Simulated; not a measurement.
# CuAs, PBE +U: a self-consistent calculation at fixed positions

Program: an electronic-structure code (development build), plane waves with its own PAW datasets. The cell is a known structure type with other elements put in, at an estimated volume. It was generated, and needn't be a real material.

## Input

Lengths are in Å, energies in eV and positions fractional. Keys for the starting density, mixing and convergence are left out.

```yaml
crystal:
  lattice:
    - [0.0, 2.71263036, 2.71263036]
    - [2.71263036, 0.0, 2.71263036]
    - [2.71263036, 2.71263036, 0.0]
  atoms:
    - { symbol: Cu, position: [0.0, 0.0, 0.0], spin: 2.0 }
    - { symbol: As, position: [0.25, 0.25, 0.25] }
kpoints:
  mp_grid: { grid: [6, 6, 6], shift: [0.0, 0.0, 0.0] }
magnetization:
  spin_polarized: true
scf:
  occupations: { method: fermi_dirac }
hamiltonian:
  pseudopotentials: { kind: paw }
  xc: pbe
  hubbard:
    projectors: all-electron-ortho-atomic
    sites: [{ species: Cu, l: d, u_eff: 6.46 }]
basis:
  ecutwfc: 420
```

## Result

- Free energy: -11479.7937 eV per cell, -5739.8969 eV per atom (its zero depends on the PAW datasets)
- Energy extrapolated to zero smearing: -11479.7734 eV per cell
- Valence electrons: 34
- k-points at the start of the run: 16
- Spin: collinear, with every site's spin moment under 0.01 μB

Electrons near each atom are the smooth valence density's integral over a sphere (radii in Å: Cu 1.40, As 1.40). The spheres may overlap, only waves up to 11 Å⁻¹ are summed, and the values aren't ionic charges.

| Atom | Electrons |
|---|---|
| Cu 1 | 18.83 |
| As 2 | 14.02 |

Eigenvalues of the Hubbard occupation matrices (spin up; spin down):

- Cu 1 3d: 0.97 0.97 0.97 0.99 0.99; 0.97 0.97 0.97 0.99 0.99

Long-wave Fourier components of the smooth valence density, as its integral over the cell times exp(-iG·r), in electrons:

| h k l | d, Å | Re | Im |
|---|---|---|---|
| 0 0 1 | 3.132 | 14.8 | -10.2 |
| 0 1 0 | 3.132 | 14.8 | -10.2 |
| 1 0 0 | 3.132 | 14.8 | -10.2 |
| 1 1 1 | 3.132 | 14.8 | 10.2 |
| 0 1 1 | 2.713 | 4.56 | 0.00 |
| 1 0 1 | 2.713 | 4.56 | 0.00 |
| 1 1 0 | 2.713 | 4.56 | 0.00 |
| 0 1 -1 | 1.918 | 17.9 | 0.00 |
| 1 0 -1 | 1.918 | 17.9 | 0.00 |
| 1 1 2 | 1.918 | 17.9 | 0.00 |
| 1 2 1 | 1.918 | 17.9 | 0.00 |
| 1 -1 0 | 1.918 | 17.9 | 0.00 |
| 2 1 1 | 1.918 | 17.9 | 0.00 |
| 0 1 2 | 1.636 | 9.46 | 5.69 |

This state isn't known to be the ground state.
